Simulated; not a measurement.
# Se11Sn4Cu8, r2SCAN: a self-consistent calculation at fixed positions

Program: an electronic-structure code (development build), plane waves with its own PAW datasets. The cell is a crystal's, with a point defect. It was generated, and needn't be a real material.

## Input

Lengths are in Å, energies in eV and positions fractional. Keys for the starting density, mixing and convergence are left out.

```yaml
crystal:
  lattice:
    - [3.564104, 6.150836, -0.109706]
    - [3.566393, -6.15216, 0.05038]
    - [4.784718, 0.173427, -13.289704]
  atoms:
    - { symbol: Se, position: [0.728636, 0.239704, 0.505201] }
    - { symbol: Se, position: [0.247103, 0.776818, 0.257038] }
    - { symbol: Se, position: [0.240567, 0.7696, 0.750869] }
    - { symbol: Sn, position: [0.439715, 0.277728, 0.451182] }
    - { symbol: Sn, position: [0.438184, 0.248559, 0.944771] }
    - { symbol: Sn, position: [0.274784, 0.448769, 0.196502] }
    - { symbol: Sn, position: [0.295671, 0.458875, 0.690635] }
    - { symbol: Se, position: [0.073086, 0.910363, 0.005461] }
    - { symbol: Se, position: [0.066738, 0.915486, 0.487373] }
    - { symbol: Se, position: [0.895337, 0.050708, 0.248183] }
    - { symbol: Se, position: [0.892901, 0.040318, 0.758783] }
    - { symbol: Cu, position: [0.78329, 0.955522, 0.430366], spin: 1.0 }
    - { symbol: Cu, position: [0.788963, 0.943831, 0.940881], spin: 1.0 }
    - { symbol: Cu, position: [0.952621, 0.784585, 0.196726], spin: 1.0 }
    - { symbol: Cu, position: [0.96163, 0.788647, 0.685982], spin: 1.0 }
    - { symbol: Cu, position: [0.649946, 0.109812, 0.184319], spin: 1.0 }
    - { symbol: Cu, position: [0.59345, 0.090223, 0.701172], spin: 1.0 }
    - { symbol: Cu, position: [0.122747, 0.629062, 0.446502], spin: 1.0 }
    - { symbol: Cu, position: [0.100631, 0.635895, 0.948622], spin: 1.0 }
    - { symbol: Se, position: [0.42032, 0.595292, 0.999363] }
    - { symbol: Se, position: [0.393403, 0.581894, 0.499685] }
    - { symbol: Se, position: [0.597921, 0.42047, 0.250642] }
    - { symbol: Se, position: [0.602749, 0.419664, 0.754025] }
kpoints:
  mp_grid: { grid: [3, 3, 2], shift: [0.0, 0.5, 0.5] }
magnetization:
  spin_polarized: true
scf:
  occupations: { method: cold, width: 0.1405 }
hamiltonian:
  pseudopotentials: { kind: paw }
  xc: r2scan
basis:
  ecutwfc: 500
```

## Result

- Free energy: -137467.6497 eV per cell, -5976.8543 eV per atom (its zero depends on the PAW datasets)
- Energy extrapolated to zero smearing: -137467.6497 eV per cell
- Valence electrons: 384
- k-points at the start of the run: 9
- Spin: collinear, with every site's spin moment under 0.01 μB

Electrons near each atom are the smooth valence density's integral over a sphere (radii in Å: Se 1.40, Sn 1.40, Cu 1.40). The spheres may overlap, only waves up to 11 Å⁻¹ are summed, and the values aren't ionic charges.

| Atom | Electrons |
|---|---|
| Se 1 | 15.10 |
| Se 2 | 15.07 |
| Se 3 | 15.13 |
| Sn 4 | 12.32 |
| Sn 5 | 12.30 |
| Sn 6 | 12.15 |
| Sn 7 | 12.16 |
| Se 8 | 15.29 |
| Se 9 | 15.14 |
| Se 10 | 15.19 |
| Se 11 | 15.06 |
| Cu 12 | 18.45 |
| Cu 13 | 18.39 |
| Cu 14 | 18.61 |
| Cu 15 | 18.51 |
| Cu 16 | 18.34 |
| Cu 17 | 18.50 |
| Cu 18 | 18.51 |
| Cu 19 | 18.30 |
| Se 20 | 15.06 |
| Se 21 | 15.19 |
| Se 22 | 15.06 |
| Se 23 | 15.13 |

Long-wave Fourier components of the smooth valence density, as its integral over the cell times exp(-iG·r), in electrons:

| h k l | d, Å | Re | Im |
|---|---|---|---|
| 0 0 1 | 13.246 | -14.2 | -2.00 |
| 0 0 2 | 6.623 | -14.1 | 3.42 |
| 1 -1 0 | 6.150 | 1.72 | -7.95 |
| 1 0 1 | 6.115 | 6.03 | -13.4 |
| 0 1 1 | 6.093 | 2.92 | 13.9 |
| 0 1 0 | 5.899 | 29.6 | 42.7 |
| 1 0 0 | 5.853 | 17.6 | 5.60 |
| 1 -1 1 | 5.635 | 19.9 | -3.76 |
| 1 -1 -1 | 5.523 | 7.38 | 1.09 |
| 1 0 2 | 5.293 | 10.5 | -20.5 |
| 0 1 2 | 5.232 | -20.0 | 14.3 |
| 0 1 -1 | 4.883 | 4.07 | 13.0 |
| 1 0 -1 | 4.821 | -0.38 | 0.69 |
| 1 -1 2 | 4.567 | -0.01 | 17.5 |

This state isn't known to be the ground state.
